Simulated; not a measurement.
# LaCoO3, revPBE0: a self-consistent calculation at fixed positions

Program: an electronic-structure code (development build), plane waves with its own PAW datasets. The cell is strained, with displaced atoms. It was generated, and needn't be a real material.

## Input

Lengths are in Å, energies in eV and positions fractional. Keys for the starting density, mixing and convergence are left out.

```yaml
crystal:
  lattice:
    - [3.74116, -0.004908, -0.010981]
    - [-0.004908, 3.771853, 0.003096]
    - [-0.010981, 0.003096, 3.766335]
  atoms:
    - { symbol: La, position: [0.009683, 0.97176, 0.988735] }
    - { symbol: Co, position: [0.495875, 0.488876, 0.484824] }
    - { symbol: O, position: [0.518458, 0.52757, 0.987577] }
    - { symbol: O, position: [0.006195, 0.478639, 0.511585] }
    - { symbol: O, position: [0.489515, 0.971817, 0.502573] }
kpoints:
  mp_grid: { grid: [3, 3, 3], shift: [0, 0, 0] }
magnetization:
  spin_polarized: false
scf:
  occupations: { method: fermi_dirac }
hamiltonian:
  pseudopotentials: { kind: paw }
  xc: revpbe0
basis:
  ecutwfc: 420
```

## Result

The hybrid ran on the mesh above. Its free energy and density were then corrected to a 5×5×5 mesh, by adding the change that a revPBE run showed between the two meshes.

- Free energy: -13094.3981 eV per cell, -2618.8796 eV per atom (its zero depends on the PAW datasets)
- Valence electrons: 46
- k-points at the start of the run: 14
- Spin: not polarised

Electrons near each atom are the smooth valence density's integral over a sphere (radii in Å: La 1.40, Co 1.39, O 0.95). The spheres may overlap, only waves up to 11 Å⁻¹ are summed, and the values aren't ionic charges.

| Atom | Electrons |
|---|---|
| La 1 | 8.15 |
| Co 2 | 18.18 |
| O 3 | 5.80 |
| O 4 | 5.81 |
| O 5 | 5.80 |

Long-wave Fourier components of the smooth valence density, as its integral over the cell times exp(-iG·r), in electrons:

| h k l | d, Å | Re | Im |
|---|---|---|---|
| 0 1 0 | 3.772 | -13.2 | 1.13 |
| 0 0 1 | 3.766 | -13.2 | -0.05 |
| 1 0 0 | 3.741 | -13.1 | -0.64 |
| 0 1 1 | 2.667 | 10.5 | 2.71 |
| 0 1 -1 | 2.663 | 10.7 | 1.15 |
| 1 0 -1 | 2.662 | 10.6 | -0.22 |
| 1 -1 0 | 2.660 | 10.6 | 0.17 |
| 1 1 0 | 2.653 | 10.5 | -1.13 |
| 1 0 1 | 2.647 | 10.5 | 2.30 |
| 1 -1 -1 | 2.178 | 1.93 | 0.12 |
| 1 1 -1 | 2.172 | 1.52 | 0.31 |
| 1 -1 1 | 2.167 | 1.72 | -1.67 |
| 1 1 1 | 2.166 | 1.87 | -1.49 |
| 0 2 0 | 1.886 | 17.8 | 2.39 |

This state isn't known to be the ground state.
